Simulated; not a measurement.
# Br4Se4, r2SCAN: a self-consistent calculation at fixed positions

Program: an electronic-structure code (development build), plane waves with its own PAW datasets. The cell is a slab in vacuum. It was generated, and needn't be a real material.

## Input

Lengths are in Å, energies in eV and positions fractional. Keys for the starting density, mixing and convergence are left out.

```yaml
crystal:
  lattice:
    - [3.976401, 0.0, 0.0]
    - [-1.086274, 14.476383, 0.0]
    - [0.0, 0.0, 15.791912]
  atoms:
    - { symbol: Br, position: [0.948961, 0.821555, 0.162014] }
    - { symbol: Br, position: [0.803883, 0.155947, 0.19445] }
    - { symbol: Br, position: [0.540793, 0.666274, 0.033822] }
    - { symbol: Br, position: [0.380215, 0.330622, 0.063324] }
    - { symbol: Se, position: [0.273979, 0.935114, 0.225662] }
    - { symbol: Se, position: [0.156522, 0.04897, 0.02986] }
    - { symbol: Se, position: [0.869141, 0.547761, 0.097932] }
    - { symbol: Se, position: [0.564658, 0.440952, 0.161462] }
kpoints:
  mp_grid: { grid: [5, 2, 1], shift: [0.5, 0.0, 0.0] }
magnetization:
  spin_polarized: false
scf:
  occupations: { method: gaussian, width: 0.029 }
  lower_state_search: "off"
hamiltonian:
  pseudopotentials: { kind: paw }
  xc: r2scan
basis:
  ecutwfc: 500
```

## Result

- Free energy: -33079.4807 eV per cell, -4134.9351 eV per atom (its zero depends on the PAW datasets)
- Energy extrapolated to zero smearing: -33079.4782 eV per cell
- Valence electrons: 92
- k-points at the start of the run: 6
- Spin: not polarised

Electrons near each atom are the smooth valence density's integral over a sphere (radii in Å: Br 1.40, Se 1.40). The spheres may overlap, only waves up to 11 Å⁻¹ are summed, and the values aren't ionic charges.

| Atom | Electrons |
|---|---|
| Br 1 | 6.03 |
| Br 2 | 5.82 |
| Br 3 | 6.02 |
| Br 4 | 6.05 |
| Se 5 | 14.73 |
| Se 6 | 14.40 |
| Se 7 | 15.06 |
| Se 8 | 15.15 |

Long-wave Fourier components of the smooth valence density, as its integral over the cell times exp(-iG·r), in electrons:

| h k l | d, Å | Re | Im |
|---|---|---|---|
| 0 0 1 | 15.792 | 57.7 | -57.1 |
| 0 1 0 | 14.476 | -0.17 | 0.73 |
| 0 1 1 | 10.671 | -4.55 | -1.47 |
| 0 1 -1 | 10.671 | -8.22 | -1.38 |
| 0 0 2 | 7.896 | 0.51 | -53.8 |
| 0 2 0 | 7.238 | 32.9 | 2.70 |
| 0 1 2 | 6.932 | -7.51 | 11.6 |
| 0 1 -2 | 6.932 | -6.26 | -18.4 |
| 0 2 1 | 6.580 | 32.2 | -29.0 |
| 0 2 -1 | 6.580 | 8.33 | 13.0 |
| 0 2 2 | 5.336 | 2.43 | -42.4 |
| 0 2 -2 | 5.336 | -3.38 | -3.10 |
| 0 0 3 | 5.264 | -15.5 | -15.4 |
| 0 1 3 | 4.947 | 11.3 | 21.8 |

This state isn't known to be the ground state.
